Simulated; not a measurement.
# Pb2Cr2O8, PBEsol with spin-orbit coupling: a self-consistent calculation at fixed positions

Program: an electronic-structure code (development build), plane waves with its own PAW datasets. The cell is a known structure type with other elements put in, at an estimated volume. It was generated, and needn't be a real material.

## Input

Lengths are in Å, energies in eV and positions fractional. Keys for the starting density, mixing and convergence are left out.

```yaml
crystal:
  lattice:
    - [-3.610911, 3.610911, 3.165311]
    - [3.610911, -3.610911, 3.165311]
    - [3.610911, 3.610911, -3.165311]
  atoms:
    - { symbol: Pb, position: [0.0, 0.0, 0.0] }
    - { symbol: Pb, position: [0.75, 0.25, 0.5] }
    - { symbol: Cr, position: [0.5, 0.5, 0.0] }
    - { symbol: Cr, position: [0.25, 0.75, 0.5] }
    - { symbol: O, position: [0.514, 0.332, 0.182] }
    - { symbol: O, position: [0.082, 0.4, 0.318] }
    - { symbol: O, position: [0.15, 0.332, 0.818] }
    - { symbol: O, position: [0.082, 0.764, 0.682] }
    - { symbol: O, position: [0.236, 0.918, 0.318] }
    - { symbol: O, position: [0.668, 0.486, 0.818] }
    - { symbol: O, position: [0.6, 0.918, 0.682] }
    - { symbol: O, position: [0.668, 0.85, 0.182] }
kpoints:
  mp_grid: { grid: [4, 4, 4], shift: [0.5, 0.5, 0.5] }
magnetization:
  noncollinear: true
  spin_orbit: true
scf:
  occupations: { method: fermi_dirac }
hamiltonian:
  pseudopotentials: { kind: paw_fr }
  xc: pbesol
basis:
  ecutwfc: 420
```

## Result

- Free energy: -34769.0112 eV per cell, -2897.4176 eV per atom (its zero depends on the PAW datasets)
- Energy extrapolated to zero smearing: -34769.0072 eV per cell
- Valence electrons: 104
- k-points at the start of the run: 11
- Spin: spinor wavefunctions, with every site's spin moment under 0.01 μB

Electrons near each atom are the smooth valence density's integral over a sphere (radii in Å: Pb 1.40, Cr 1.40, O 0.95). The spheres may overlap, only waves up to 11 Å⁻¹ are summed, and the values aren't ionic charges.

| Atom | Electrons |
|---|---|
| Pb 1 | 11.97 |
| Pb 2 | 11.97 |
| Cr 3 | 16.20 |
| Cr 4 | 16.20 |
| O 5 | 5.65 |
| O 6 | 5.65 |
| O 7 | 5.65 |
| O 8 | 5.65 |
| O 9 | 5.65 |
| O 10 | 5.65 |
| O 11 | 5.65 |
| O 12 | 5.65 |

Long-wave Fourier components of the smooth valence density, as its integral over the cell times exp(-iG·r), in electrons:

| h k l | d, Å | Re | Im |
|---|---|---|---|
| 0 1 0 | 4.761 | -3.02 | 3.02 |
| 0 1 -1 | 4.761 | -3.02 | -3.02 |
| 1 0 0 | 4.761 | -3.02 | -3.02 |
| 1 0 -1 | 4.761 | -3.02 | 3.02 |
| 1 -1 1 | 3.611 | 44.6 | 0.00 |
| 1 -1 -1 | 3.611 | 44.6 | 0.00 |
| 0 1 1 | 2.877 | -8.77 | -8.77 |
| 0 1 -2 | 2.877 | -8.77 | 8.77 |
| 1 0 1 | 2.877 | -8.77 | 8.77 |
| 1 0 -2 | 2.877 | -8.77 | -8.77 |
| 1 -2 0 | 2.877 | -8.77 | 8.77 |
| 1 -2 1 | 2.877 | -8.77 | -8.77 |
| 2 -1 0 | 2.877 | -8.77 | 8.77 |
| 2 -1 -1 | 2.877 | -8.77 | -8.77 |

This state isn't known to be the ground state.
